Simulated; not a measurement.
# Rb2Cd2Cl2Se4, PBE: a self-consistent calculation at fixed positions

Program: an electronic-structure code (development build), plane waves with its own PAW datasets. The cell is a known structure type with other elements put in, then strained and with its atoms displaced. It was generated, and needn't be a real material.

## Input

Lengths are in Å, energies in eV and positions fractional. Keys for the starting density, mixing and convergence are left out.

```yaml
crystal:
  lattice:
    - [0.055554, 3.887245, -0.095767]
    - [6.884129, -1.853115, -0.047829]
    - [0.301273, 0.234908, -10.194077]
  atoms:
    - { symbol: Rb, position: [0.244963, 0.555114, 0.280097] }
    - { symbol: Rb, position: [0.742814, 0.442476, 0.687325] }
    - { symbol: Cd, position: [0.983004, 0.005967, 0.49878] }
    - { symbol: Cd, position: [0.048879, 0.031795, 0.988746] }
    - { symbol: Cl, position: [0.333846, 0.741647, 0.935372] }
    - { symbol: Cl, position: [0.68472, 0.309667, 0.068363] }
    - { symbol: Se, position: [0.936631, 0.833745, 0.256773] }
    - { symbol: Se, position: [0.127034, 0.175597, 0.749705] }
    - { symbol: Se, position: [0.351966, 0.719715, 0.555821] }
    - { symbol: Se, position: [0.626723, 0.280067, 0.450032] }
kpoints:
  mp_grid: { grid: [5, 3, 2], shift: [0.0, 0.5, 0.5] }
magnetization:
  spin_polarized: false
scf:
  occupations: { method: fermi_dirac }
  lower_state_search: "off"
hamiltonian:
  pseudopotentials: { kind: paw }
  xc: pbe
basis:
  ecutwfc: 420
```

## Result

- Free energy: -47079.9993 eV per cell, -4707.9999 eV per atom (its zero depends on the PAW datasets)
- Energy extrapolated to zero smearing: -47079.7897 eV per cell
- Valence electrons: 136
- k-points at the start of the run: 15
- Spin: not polarised

Electrons near each atom are the smooth valence density's integral over a sphere (radii in Å: Rb 1.40, Cd 1.40, Cl 1.28, Se 1.40). The spheres may overlap, only waves up to 11 Å⁻¹ are summed, and the values aren't ionic charges.

| Atom | Electrons |
|---|---|
| Rb 1 | 7.64 |
| Rb 2 | 7.69 |
| Cd 3 | 18.65 |
| Cd 4 | 18.53 |
| Cl 5 | 6.13 |
| Cl 6 | 6.13 |
| Se 7 | 14.88 |
| Se 8 | 14.95 |
| Se 9 | 14.85 |
| Se 10 | 14.92 |

Long-wave Fourier components of the smooth valence density, as its integral over the cell times exp(-iG·r), in electrons:

| h k l | d, Å | Re | Im |
|---|---|---|---|
| 0 0 1 | 10.180 | -22.4 | 1.13 |
| 0 1 0 | 6.904 | 27.9 | -4.41 |
| 0 1 1 | 5.830 | 22.0 | -0.74 |
| 0 1 -1 | 5.605 | -10.2 | -3.65 |
| 0 0 2 | 5.090 | 24.7 | 0.61 |
| 0 1 2 | 4.183 | 28.4 | 2.28 |
| 0 1 -2 | 4.016 | 16.4 | -9.79 |
| 1 0 0 | 3.763 | 29.3 | -7.86 |
| 1 -1 0 | 3.713 | 25.6 | -5.02 |
| 1 0 1 | 3.597 | 23.2 | -8.34 |
| 1 -1 1 | 3.527 | -1.46 | 0.35 |
| 1 0 -1 | 3.466 | -2.97 | -3.99 |
| 0 2 0 | 3.452 | -6.69 | -3.52 |
| 1 -1 -1 | 3.451 | 18.4 | -4.30 |

This state isn't known to be the ground state.
